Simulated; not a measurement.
# FeKS2, r2SCAN0: a self-consistent calculation at fixed positions

Program: an electronic-structure code (development build), plane waves with its own PAW datasets. The cell is a known structure type with other elements put in, at an estimated volume. It was generated, and needn't be a real material.

## Input

Lengths are in Å, energies in eV and positions fractional. Keys for the starting density, mixing and convergence are left out.

```yaml
crystal:
  lattice:
    - [3.841795, 0.0, 0.0]
    - [-1.920897, 3.327093, 0.0]
    - [-1.920897, 1.109031, 6.818813]
  atoms:
    - { symbol: Fe, position: [0.5, 0.5, 0.5], spin: 4.0 }
    - { symbol: K, position: [0.0, 0.0, 0.0] }
    - { symbol: S, position: [0.23536, 0.76464, 0.70608] }
    - { symbol: S, position: [0.76464, 0.23536, 0.29392] }
kpoints:
  mp_grid: { grid: [6, 6, 3], shift: [0, 0, 0] }
magnetization:
  spin_polarized: true
scf:
  occupations: { method: fermi_dirac }
hamiltonian:
  pseudopotentials: { kind: paw }
  xc: r2scan0
basis:
  ecutwfc: 500
```

## Result

- Free energy: -7840.9639 eV per cell, -1960.2410 eV per atom (its zero depends on the PAW datasets)
- Energy extrapolated to zero smearing: -7840.9639 eV per cell
- Valence electrons: 37
- k-points at the start of the run: 34
- Spin: collinear
- Total spin moment of the cell: about 5.0 μB

Electrons near each atom are the smooth valence density's integral over a sphere (radii in Å: Fe 1.40, K 1.40, S 1.32). The spheres may overlap, only waves up to 11 Å⁻¹ are summed, and the values aren't ionic charges. The spin moments are the program's own, from other spheres that don't overlap.

| Atom | Electrons | Spin moment, μB |
|---|---|---|
| Fe 1 | 14.70 | 4.13 |
| K 2 | 7.92 | 0.02 |
| S 3 | 5.33 | 0.32 |
| S 4 | 5.33 | 0.32 |

Long-wave Fourier components of the smooth valence density, as the integral over the cell of the density times exp(-iG·r), in electrons:

| h k l | d, Å | Re | Im |
|---|---|---|---|
| 0 0 1 | 6.819 | -9.68 | 0.00 |
| 0 0 2 | 3.409 | 11.9 | 0.00 |
| 1 0 0 | 3.284 | -5.62 | 0.00 |
| 1 -1 -1 | 3.284 | -5.62 | 0.00 |
| 0 1 0 | 3.284 | -5.62 | 0.00 |
| 1 0 -1 | 3.164 | 11.0 | 0.00 |
| 0 1 1 | 3.164 | 11.0 | 0.00 |
| 1 -1 0 | 3.164 | 11.0 | 0.00 |
| 0 1 -1 | 2.789 | 19.7 | 0.00 |
| 1 0 1 | 2.789 | 19.7 | 0.00 |
| 1 -1 -2 | 2.789 | 19.7 | 0.00 |
| 1 0 -2 | 2.581 | -4.13 | 0.00 |
| 1 -1 1 | 2.581 | -4.13 | 0.00 |
| 0 1 2 | 2.581 | -4.13 | 0.00 |

This state isn't known to be the ground state. A hybrid can settle in a wrong state on a partly filled d or f shell, so these values are doubtful.
